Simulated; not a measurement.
# O8Li2Ni2P2, r2SCAN: a self-consistent calculation at fixed positions

Program: an electronic-structure code (development build), plane waves with its own PAW datasets. The cell is a known structure type with other elements put in, at an estimated volume. It was generated, and needn't be a real material.

## Input

Lengths are in Å, energies in eV and positions fractional. Keys for the starting density, mixing and convergence are left out.

```yaml
crystal:
  lattice:
    - [2.75385692, 4.11682386, 0.0]
    - [2.75385692, -4.11682386, 0.0]
    - [0.0, 0.0, -6.14125483]
  atoms:
    - { symbol: O, position: [0.695, 0.761, 0.75] }
    - { symbol: O, position: [0.305, 0.239, 0.25] }
    - { symbol: O, position: [0.761, 0.695, 0.25] }
    - { symbol: O, position: [0.239, 0.305, 0.75] }
    - { symbol: Li, position: [0.676, 0.324, 0.75] }
    - { symbol: Li, position: [0.324, 0.676, 0.25] }
    - { symbol: Ni, position: [0.0, 0.0, 0.0] }
    - { symbol: Ni, position: [0.0, 0.0, 0.5] }
    - { symbol: P, position: [0.3504, 0.6496, 0.75] }
    - { symbol: P, position: [0.6496, 0.3504, 0.25] }
    - { symbol: O, position: [0.247, 0.753, 0.957] }
    - { symbol: O, position: [0.753, 0.247, 0.457] }
    - { symbol: O, position: [0.753, 0.247, 0.043] }
    - { symbol: O, position: [0.247, 0.753, 0.543] }
kpoints:
  mp_grid: { grid: [4, 4, 3], shift: [0.5, 0.5, 0.0] }
magnetization:
  spin_polarized: false
scf:
  occupations: { method: gaussian, width: 0.0581 }
  lower_state_search: "off"
hamiltonian:
  pseudopotentials: { kind: paw }
  xc: r2scan
basis:
  ecutwfc: 500
```

## Result

- Free energy: -18173.7478 eV per cell, -1298.1248 eV per atom (its zero depends on the PAW datasets)
- Energy extrapolated to zero smearing: -18173.7390 eV per cell
- Valence electrons: 100
- k-points at the start of the run: 12
- Spin: not polarised

Electrons near each atom are the smooth valence density's integral over a sphere (radii in Å: O 0.95, Li 1.40, Ni 1.38, P 1.39). The spheres may overlap, only waves up to 11 Å⁻¹ are summed, and the values aren't ionic charges.

| Atom | Electrons |
|---|---|
| O 1 | 5.88 |
| O 2 | 5.88 |
| O 3 | 5.88 |
| O 4 | 5.88 |
| Li 5 | 3.43 |
| Li 6 | 3.43 |
| Ni 7 | 17.37 |
| Ni 8 | 17.37 |
| P 9 | 9.47 |
| P 10 | 9.47 |
| O 11 | 5.94 |
| O 12 | 5.94 |
| O 13 | 5.94 |
| O 14 | 5.94 |

Long-wave Fourier components of the smooth valence density, as its integral over the cell times exp(-iG·r), in electrons:

| h k l | d, Å | Re | Im |
|---|---|---|---|
| 0 1 0 | 4.578 | 23.2 | 0.00 |
| 1 0 0 | 4.578 | 23.2 | 0.00 |
| 1 -1 0 | 4.117 | 24.3 | 0.00 |
| 0 1 1 | 3.670 | -5.75 | 0.00 |
| 0 1 -1 | 3.670 | 5.75 | 0.00 |
| 1 0 1 | 3.670 | 5.75 | 0.00 |
| 1 0 -1 | 3.670 | -5.75 | 0.00 |
| 1 -1 1 | 3.420 | -8.05 | 0.00 |
| 1 -1 -1 | 3.420 | 8.05 | 0.00 |
| 0 0 2 | 3.071 | 18.0 | 0.00 |
| 1 1 0 | 2.754 | 32.5 | 0.00 |
| 0 1 2 | 2.550 | 30.0 | 0.00 |
| 0 1 -2 | 2.550 | 30.0 | 0.00 |
| 1 0 2 | 2.550 | 30.0 | 0.00 |

This state isn't known to be the ground state.
